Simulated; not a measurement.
# F6CsTl, r2SCAN: a self-consistent calculation at fixed positions

Program: an electronic-structure code (development build), plane waves with its own PAW datasets. The cell is a known structure type with other elements put in, then strained and with its atoms displaced. It was generated, and needn't be a real material.

## Input

Lengths are in Å, energies in eV and positions fractional. Keys for the starting density, mixing and convergence are left out.

```yaml
crystal:
  lattice:
    - [5.094742, -0.043489, -0.026491]
    - [-0.620036, 5.33829, -0.024428]
    - [-0.597414, -0.70322, 5.147951]
  atoms:
    - { symbol: F, position: [0.09698, 0.80221, 0.703651] }
    - { symbol: F, position: [0.704646, 0.064838, 0.811375] }
    - { symbol: F, position: [0.808913, 0.717319, 0.071247] }
    - { symbol: F, position: [0.926729, 0.203531, 0.300883] }
    - { symbol: F, position: [0.270865, 0.918119, 0.180412] }
    - { symbol: F, position: [0.207986, 0.294716, 0.933159] }
    - { symbol: Cs, position: [0.496478, 0.500497, 0.486414] }
    - { symbol: Tl, position: [0.008463, 0.013738, 0.986206] }
kpoints:
  mp_grid: { grid: [4, 4, 4], shift: [0.0, 0.0, 0.5] }
magnetization:
  spin_polarized: false
scf:
  occupations: { method: fermi_dirac }
  lower_state_search: "off"
hamiltonian:
  pseudopotentials: { kind: paw }
  xc: r2scan
basis:
  ecutwfc: 500
```

## Result

- Free energy: -21994.7684 eV per cell, -2749.3460 eV per atom (its zero depends on the PAW datasets)
- Energy extrapolated to zero smearing: -21994.6577 eV per cell
- Valence electrons: 64
- k-points at the start of the run: 32
- Spin: not polarised

Electrons near each atom are the smooth valence density's integral over a sphere (radii in Å: F 0.96, Cs 1.40, Tl 1.40). The spheres may overlap, only waves up to 11 Å⁻¹ are summed, and the values aren't ionic charges.

| Atom | Electrons |
|---|---|
| F 1 | 6.77 |
| F 2 | 6.79 |
| F 3 | 6.72 |
| F 4 | 6.73 |
| F 5 | 6.81 |
| F 6 | 6.82 |
| Cs 7 | 6.68 |
| Tl 8 | 13.46 |

Long-wave Fourier components of the smooth valence density, as its integral over the cell times exp(-iG·r), in electrons:

| h k l | d, Å | Re | Im |
|---|---|---|---|
| 0 1 0 | 5.279 | 16.3 | -0.14 |
| 0 0 1 | 5.141 | 16.9 | 0.34 |
| 1 0 0 | 5.009 | 16.4 | -1.86 |
| 0 1 -1 | 3.975 | 14.7 | -1.70 |
| 1 -1 0 | 3.919 | 13.0 | 0.21 |
| 1 0 -1 | 3.859 | 11.9 | -0.30 |
| 0 1 1 | 3.447 | 10.7 | 1.29 |
| 1 1 0 | 3.402 | 11.2 | -0.33 |
| 1 0 1 | 3.366 | 10.4 | -1.29 |
| 1 -1 -1 | 3.119 | 10.3 | 0.22 |
| 1 -1 1 | 3.115 | 10.2 | -1.00 |
| 1 1 -1 | 3.112 | 8.53 | 0.23 |
| 0 2 0 | 2.640 | -3.23 | 0.62 |
| 1 1 1 | 2.624 | -21.6 | 0.09 |

This state isn't known to be the ground state.
